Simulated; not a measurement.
# PdO6Ba2Eu, PBE: a self-consistent calculation at fixed positions

Program: an electronic-structure code (development build), plane waves with its own PAW datasets. The cell is a known structure type with other elements put in, then strained and with its atoms displaced. It was generated, and needn't be a real material.

## Input

Lengths are in Å, energies in eV and positions fractional. Keys for the starting density, mixing and convergence are left out.

```yaml
crystal:
  lattice:
    - [-0.048939, 4.149541, 4.167521]
    - [4.043418, 0.017829, 4.100752]
    - [4.055703, 4.095058, 0.005544]
  atoms:
    - { symbol: Pd, position: [0.015789, 0.000668, 0.995506] }
    - { symbol: O, position: [0.761123, 0.239656, 0.229022] }
    - { symbol: O, position: [0.230493, 0.760014, 0.242082] }
    - { symbol: O, position: [0.238944, 0.756087, 0.7672] }
    - { symbol: O, position: [0.774181, 0.23357, 0.757326] }
    - { symbol: O, position: [0.223309, 0.241391, 0.766978] }
    - { symbol: O, position: [0.773612, 0.755418, 0.237213] }
    - { symbol: Ba, position: [0.258403, 0.238338, 0.254984] }
    - { symbol: Ba, position: [0.73992, 0.756784, 0.754354] }
    - { symbol: Eu, position: [0.506387, 0.494489, 0.486077] }
kpoints:
  mp_grid: { grid: [4, 4, 4], shift: [0.5, 0.5, 0.0] }
magnetization:
  spin_polarized: false
scf:
  occupations: { method: fermi_dirac }
  lower_state_search: "off"
hamiltonian:
  pseudopotentials: { kind: paw }
  xc: pbe
basis:
  ecutwfc: 420
```

## Result

- Free energy: -31042.7327 eV per cell, -3104.2733 eV per atom (its zero depends on the PAW datasets)
- Energy extrapolated to zero smearing: -31042.3614 eV per cell
- Valence electrons: 91
- k-points at the start of the run: 32
- Spin: not polarised

Electrons near each atom are the smooth valence density's integral over a sphere (radii in Å: Pd 1.40, O 0.95, Ba 1.40, Eu 1.40). The spheres may overlap, only waves up to 11 Å⁻¹ are summed, and the values aren't ionic charges.

| Atom | Electrons |
|---|---|
| Pd 1 | 18.46 |
| O 2 | 5.71 |
| O 3 | 5.72 |
| O 4 | 5.68 |
| O 5 | 5.66 |
| O 6 | 5.73 |
| O 7 | 5.65 |
| Ba 8 | 7.41 |
| Ba 9 | 7.40 |
| Eu 10 | 15.24 |

Long-wave Fourier components of the smooth valence density, as its integral over the cell times exp(-iG·r), in electrons:

| h k l | d, Å | Re | Im |
|---|---|---|---|
| 1 0 0 | 4.807 | 4.79 | -0.92 |
| 1 1 1 | 4.731 | 5.03 | -2.06 |
| 0 0 1 | 4.723 | 4.46 | -0.70 |
| 0 1 0 | 4.704 | 4.26 | -0.45 |
| 1 1 0 | 4.130 | 25.6 | -1.72 |
| 1 0 1 | 4.113 | 25.6 | 0.07 |
| 0 1 1 | 4.074 | 25.5 | 1.89 |
| 2 1 1 | 2.940 | 18.6 | -1.43 |
| 1 0 -1 | 2.922 | 18.3 | -2.63 |
| 1 -1 0 | 2.907 | 18.1 | -1.40 |
| 0 1 -1 | 2.889 | 17.9 | -0.92 |
| 1 1 2 | 2.882 | 17.9 | 0.35 |
| 1 2 1 | 2.879 | 17.8 | 0.01 |
| 2 1 0 | 2.511 | 1.25 | -1.67 |

This state isn't known to be the ground state.
